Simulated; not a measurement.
# ReLuBa2O6, PBE: a self-consistent calculation at fixed positions

Program: an electronic-structure code (development build), plane waves with its own PAW datasets. The cell is a known structure type with other elements put in, at an estimated volume. It was generated, and needn't be a real material.

## Input

Lengths are in Å, energies in eV and positions fractional. Keys for the starting density, mixing and convergence are left out.

```yaml
crystal:
  lattice:
    - [0.0, 4.15829112, 4.15829112]
    - [4.15829112, 0.0, 4.15829112]
    - [4.15829112, 4.15829112, 0.0]
  atoms:
    - { symbol: Re, position: [0.0, 0.0, 0.0], spin: 2.0 }
    - { symbol: Lu, position: [0.5, 0.5, 0.5] }
    - { symbol: Ba, position: [0.25, 0.25, 0.25] }
    - { symbol: Ba, position: [0.75, 0.75, 0.75] }
    - { symbol: O, position: [0.764531743, 0.235468257, 0.235468257] }
    - { symbol: O, position: [0.235468257, 0.764531743, 0.764531743] }
    - { symbol: O, position: [0.235468257, 0.764531743, 0.235468257] }
    - { symbol: O, position: [0.764531743, 0.235468257, 0.764531743] }
    - { symbol: O, position: [0.235468257, 0.235468257, 0.764531743] }
    - { symbol: O, position: [0.764531743, 0.764531743, 0.235468257] }
kpoints:
  mp_grid: { grid: [4, 4, 4], shift: [0.0, 0.0, 0.0] }
magnetization:
  spin_polarized: true
scf:
  occupations: { method: fermi_dirac, width: 0.0511 }
hamiltonian:
  pseudopotentials: { kind: paw }
  xc: pbe
basis:
  ecutwfc: 420
```

## Result

- Free energy: -40915.7972 eV per cell, -4091.5797 eV per atom (its zero depends on the PAW datasets)
- Energy extrapolated to zero smearing: -40915.7795 eV per cell
- Valence electrons: 96
- k-points at the start of the run: 8
- Spin: collinear
- Total spin moment of the cell: about 1.7 μB

Electrons near each atom are the smooth valence density's integral over a sphere (radii in Å: Re 1.40, Lu 1.40, Ba 1.40, O 0.95). The spheres may overlap, only waves up to 11 Å⁻¹ are summed, and the values aren't ionic charges. The spin moments are the program's own, from other spheres that don't overlap.

| Atom | Electrons | Spin moment, μB |
|---|---|---|
| Re 1 | 14.43 | 0.71 |
| Lu 2 | 23.25 | 0.02 |
| Ba 3 | 7.38 | 0.01 |
| Ba 4 | 7.38 | 0.01 |
| O 5 | 5.73 | 0.04 |
| O 6 | 5.73 | 0.04 |
| O 7 | 5.73 | 0.04 |
| O 8 | 5.73 | 0.04 |
| O 9 | 5.73 | 0.04 |
| O 10 | 5.73 | 0.04 |

Long-wave Fourier components of the smooth valence density, as its integral over the cell times exp(-iG·r), in electrons:

| h k l | d, Å | Re | Im |
|---|---|---|---|
| 0 0 1 | 4.802 | -6.69 | 0.00 |
| 0 1 0 | 4.802 | -6.69 | 0.00 |
| 1 0 0 | 4.802 | -6.69 | 0.00 |
| 1 1 1 | 4.802 | -6.69 | 0.00 |
| 0 1 1 | 4.158 | 30.3 | 0.00 |
| 1 0 1 | 4.158 | 30.3 | 0.00 |
| 1 1 0 | 4.158 | 30.3 | 0.00 |
| 0 1 -1 | 2.940 | 22.8 | 0.00 |
| 1 0 -1 | 2.940 | 22.8 | 0.00 |
| 1 1 2 | 2.940 | 22.8 | 0.00 |
| 1 2 1 | 2.940 | 22.8 | 0.00 |
| 1 -1 0 | 2.940 | 22.8 | 0.00 |
| 2 1 1 | 2.940 | 22.8 | 0.00 |
| 0 1 2 | 2.507 | -9.51 | 0.00 |

This state isn't known to be the ground state.
